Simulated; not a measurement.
# MgC4H12, r2SCAN: a self-consistent calculation at fixed positions

Program: an electronic-structure code (development build), plane waves with its own PAW datasets. The system is an isolated atom, molecule or cluster in a periodic box.

## Input

Lengths are in Å, energies in eV and positions fractional. Keys for the starting density, mixing and convergence are left out.

```yaml
crystal:
  lattice:
    - [14.436628, 0.0, 0.0]
    - [0.0, 14.574824, 0.0]
    - [0.0, 0.0, 14.671148]
  atoms:
    - { symbol: Mg, position: [0.498020523, 0.507814099, 0.494615487] }
    - { symbol: C, position: [0.552504407, 0.526706132, 0.630125872] }
    - { symbol: H, position: [0.539592762, 0.460063294, 0.670241792] }
    - { symbol: H, position: [0.620147441, 0.545383783, 0.626758938] }
    - { symbol: H, position: [0.509362504, 0.581469124, 0.664851715] }
    - { symbol: C, position: [0.611197167, 0.529778047, 0.399932383] }
    - { symbol: H, position: [0.664884945, 0.482176151, 0.416025335] }
    - { symbol: H, position: [0.579616104, 0.520678882, 0.329758208] }
    - { symbol: H, position: [0.637070838, 0.600739102, 0.404462104] }
    - { symbol: C, position: [0.385589386, 0.60911573, 0.470293181] }
    - { symbol: H, position: [0.335115055, 0.592476195, 0.513706648] }
    - { symbol: H, position: [0.411121168, 0.668062437, 0.477661239] }
    - { symbol: H, position: [0.363051967, 0.589320223, 0.400737871] }
    - { symbol: C, position: [0.44644803, 0.371482405, 0.479573297] }
    - { symbol: H, position: [0.453543336, 0.331937563, 0.543742566] }
    - { symbol: H, position: [0.377797358, 0.374815395, 0.462575126] }
    - { symbol: H, position: [0.488282717, 0.340322014, 0.429797272] }
kpoints:
  mp_grid: { grid: [1, 1, 1], shift: [0.0, 0.0, 0.0] }
magnetization:
  spin_polarized: false
scf:
  occupations: { method: fermi_dirac }
  lower_state_search: "off"
hamiltonian:
  pseudopotentials: { kind: paw }
  xc: r2scan
basis:
  ecutwfc: 500
```

## Result

- Free energy: -3120.7081 eV per cell, -183.5711 eV per atom (its zero depends on the PAW datasets)
- Energy extrapolated to zero smearing: -3120.5187 eV per cell
- Valence electrons: 38
- k-points at the start of the run: 1
- Spin: not polarised

Electrons near each atom are the smooth valence density's integral over a sphere (radii in Å: Mg 1.40, C 1.06, H 0.66). The spheres may overlap, only waves up to 11 Å⁻¹ are summed, and the values aren't ionic charges.

| Atom | Electrons |
|---|---|
| Mg 1 | 9.33 |
| C 2 | 4.31 |
| H 3 | 0.80 |
| H 4 | 0.97 |
| H 5 | 0.82 |
| C 6 | 4.30 |
| H 7 | 0.90 |
| H 8 | 0.82 |
| H 9 | 0.86 |
| C 10 | 4.57 |
| H 11 | 1.00 |
| H 12 | 1.08 |
| H 13 | 0.84 |
| C 14 | 4.45 |
| H 15 | 0.85 |
| H 16 | 0.96 |
| H 17 | 0.92 |

Long-wave Fourier components of the smooth valence density, as its integral over the cell times exp(-iG·r), in electrons:

| h k l | d, Å | Re | Im |
|---|---|---|---|
| 0 0 1 | 14.671 | -32.7 | -1.52 |
| 0 1 0 | 14.575 | -32.6 | 2.15 |
| 1 0 0 | 14.437 | -32.4 | -0.30 |
| 0 1 1 | 10.340 | 27.9 | -0.48 |
| 0 1 -1 | 10.340 | 27.6 | -2.37 |
| 1 0 1 | 10.290 | 27.8 | 2.14 |
| 1 0 -1 | 10.290 | 28.0 | 1.44 |
| 1 1 0 | 10.257 | 27.8 | -2.20 |
| 1 -1 0 | 10.257 | 27.9 | -0.43 |
| 1 1 1 | 8.406 | -23.9 | 0.13 |
| 1 1 -1 | 8.406 | -24.0 | 0.20 |
| 1 -1 1 | 8.406 | -23.8 | -0.34 |
| 1 -1 -1 | 8.406 | -23.3 | -0.65 |
| 0 0 2 | 7.336 | 20.8 | 4.32 |

This state isn't known to be the ground state.
